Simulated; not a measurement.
# HfSnCo, r2SCAN: a self-consistent calculation at fixed positions

Program: an electronic-structure code (development build), plane waves with its own PAW datasets. The cell is a known structure type with other elements put in, then strained and with its atoms displaced. It was generated, and needn't be a real material.

## Input

Lengths are in Å, energies in eV and positions fractional. Keys for the starting density, mixing and convergence are left out.

```yaml
crystal:
  lattice:
    - [-0.045719, 3.01512, 3.006853]
    - [2.982747, -0.000109, 2.961244]
    - [2.997242, 2.984006, -0.014604]
  atoms:
    - { symbol: Hf, position: [0.241747, 0.234185, 0.250862] }
    - { symbol: Sn, position: [0.938063, 0.008828, 0.068709] }
    - { symbol: Co, position: [0.521414, 0.523932, 0.479165] }
kpoints:
  mp_grid: { grid: [5, 5, 5], shift: [0.5, 0.0, 0.0] }
magnetization:
  spin_polarized: false
scf:
  occupations: { method: cold, width: 0.294 }
  lower_state_search: "off"
hamiltonian:
  pseudopotentials: { kind: paw }
  xc: r2scan
basis:
  ecutwfc: 500
```

## Result

- Free energy: -26900.3212 eV per cell, -8966.7737 eV per atom (its zero depends on the PAW datasets)
- Energy extrapolated to zero smearing: -26900.3216 eV per cell
- Valence electrons: 57
- k-points at the start of the run: 63
- Spin: not polarised

Electrons near each atom are the smooth valence density's integral over a sphere (radii in Å: Hf 1.40, Sn 1.40, Co 1.39). The spheres may overlap, only waves up to 11 Å⁻¹ are summed, and the values aren't ionic charges.

| Atom | Electrons |
|---|---|
| Hf 1 | 24.57 |
| Sn 2 | 12.82 |
| Co 3 | 16.89 |

Long-wave Fourier components of the smooth valence density, as its integral over the cell times exp(-iG·r), in electrons:

| h k l | d, Å | Re | Im |
|---|---|---|---|
| 1 0 0 | 3.513 | -3.95 | -13.7 |
| 0 0 1 | 3.465 | -5.17 | -24.6 |
| 1 1 1 | 3.442 | -7.02 | 19.9 |
| 0 1 0 | 3.442 | -2.35 | -17.3 |
| 0 1 1 | 3.012 | 2.49 | -5.75 |
| 1 0 1 | 2.999 | 3.38 | -1.21 |
| 1 1 0 | 2.991 | 2.58 | -3.55 |
| 1 0 -1 | 2.144 | 26.8 | 2.26 |
| 1 -1 0 | 2.136 | 28.2 | 1.99 |
| 2 1 1 | 2.129 | 27.8 | 1.28 |
| 1 1 2 | 2.115 | 27.7 | -1.25 |
| 0 1 -1 | 2.107 | 27.7 | 0.62 |
| 1 2 1 | 2.102 | 27.5 | -0.73 |
| 1 -1 -1 | 1.831 | -5.34 | 15.3 |

This state isn't known to be the ground state.
